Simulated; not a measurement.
# Au2Bi4S8, a composed functional: a self-consistent calculation at fixed positions

Program: an electronic-structure code (development build), plane waves with its own PAW datasets. The cell is a known structure type with other elements put in, then strained and with its atoms displaced. It was generated, and needn't be a real material.

## Input

Lengths are in Å, energies in eV and positions fractional. Keys for the starting density, mixing and convergence are left out.

```yaml
crystal:
  lattice:
    - [0.044722, 5.462017, 5.401485]
    - [5.281316, 0.138487, 5.307719]
    - [5.433163, 5.520099, -0.01336]
  atoms:
    - { symbol: Au, position: [0.129569, 0.160085, 0.123628] }
    - { symbol: Au, position: [0.857156, 0.863994, 0.880806] }
    - { symbol: Bi, position: [0.483531, 0.513624, 0.501636] }
    - { symbol: Bi, position: [0.032152, 0.505552, 0.481158] }
    - { symbol: Bi, position: [0.53743, 0.489021, 0.043421] }
    - { symbol: Bi, position: [0.49474, 0.976785, 0.529847] }
    - { symbol: S, position: [0.252387, 0.221828, 0.259669] }
    - { symbol: S, position: [0.267085, 0.768692, 0.724086] }
    - { symbol: S, position: [0.207663, 0.243218, 0.755929] }
    - { symbol: S, position: [0.774075, 0.264634, 0.731947] }
    - { symbol: S, position: [0.742038, 0.247048, 0.270511] }
    - { symbol: S, position: [0.743906, 0.721909, 0.727859] }
    - { symbol: S, position: [0.232059, 0.707531, 0.289878] }
    - { symbol: S, position: [0.759469, 0.700134, 0.26967] }
kpoints:
  mp_grid: { grid: [3, 3, 3], shift: [0.0, 0.0, 0.5] }
magnetization:
  spin_polarized: false
scf:
  occupations: { method: fermi_dirac }
  lower_state_search: "off"
hamiltonian:
  pseudopotentials: { kind: paw }
  xc: { exchange: rpbe, correlation: pbe }
total_charge: -2
basis:
  ecutwfc: 420
```

## Result

- Free energy: -83192.6226 eV per cell, -5942.3302 eV per atom (its zero depends on the PAW datasets)
- Energy extrapolated to zero smearing: -83192.6140 eV per cell
- Valence electrons: 148
- k-points at the start of the run: 14
- Spin: not polarised

Electrons near each atom are the smooth valence density's integral over a sphere (radii in Å: Au 1.40, Bi 1.40, S 1.32). The spheres may overlap, only waves up to 11 Å⁻¹ are summed, and the values aren't ionic charges.

| Atom | Electrons |
|---|---|
| Au 1 | 18.30 |
| Au 2 | 17.92 |
| Bi 3 | 12.97 |
| Bi 4 | 13.32 |
| Bi 5 | 13.03 |
| Bi 6 | 13.07 |
| S 7 | 5.88 |
| S 8 | 5.61 |
| S 9 | 5.59 |
| S 10 | 5.44 |
| S 11 | 5.67 |
| S 12 | 5.71 |
| S 13 | 5.88 |
| S 14 | 5.53 |

Long-wave Fourier components of the smooth valence density, as its integral over the cell times exp(-iG·r), in electrons:

| h k l | d, Å | Re | Im |
|---|---|---|---|
| 0 0 1 | 6.289 | -5.61 | -2.56 |
| 1 1 1 | 6.266 | -0.88 | -4.95 |
| 1 0 0 | 6.199 | -0.96 | -0.20 |
| 0 1 0 | 6.055 | -7.33 | 0.35 |
| 1 0 1 | 5.419 | -0.36 | 6.50 |
| 1 1 0 | 5.360 | -6.62 | -5.29 |
| 0 1 1 | 5.331 | -3.51 | 2.52 |
| 1 1 2 | 3.872 | -30.3 | 0.85 |
| 2 1 1 | 3.841 | -25.0 | 3.09 |
| 1 0 -1 | 3.819 | 27.8 | 6.60 |
| 0 1 -1 | 3.781 | 28.8 | -12.6 |
| 1 2 1 | 3.742 | -25.5 | 10.2 |
| 1 -1 0 | 3.732 | 26.3 | 3.74 |
| 2 1 2 | 3.301 | -27.4 | 6.66 |

This state isn't known to be the ground state.
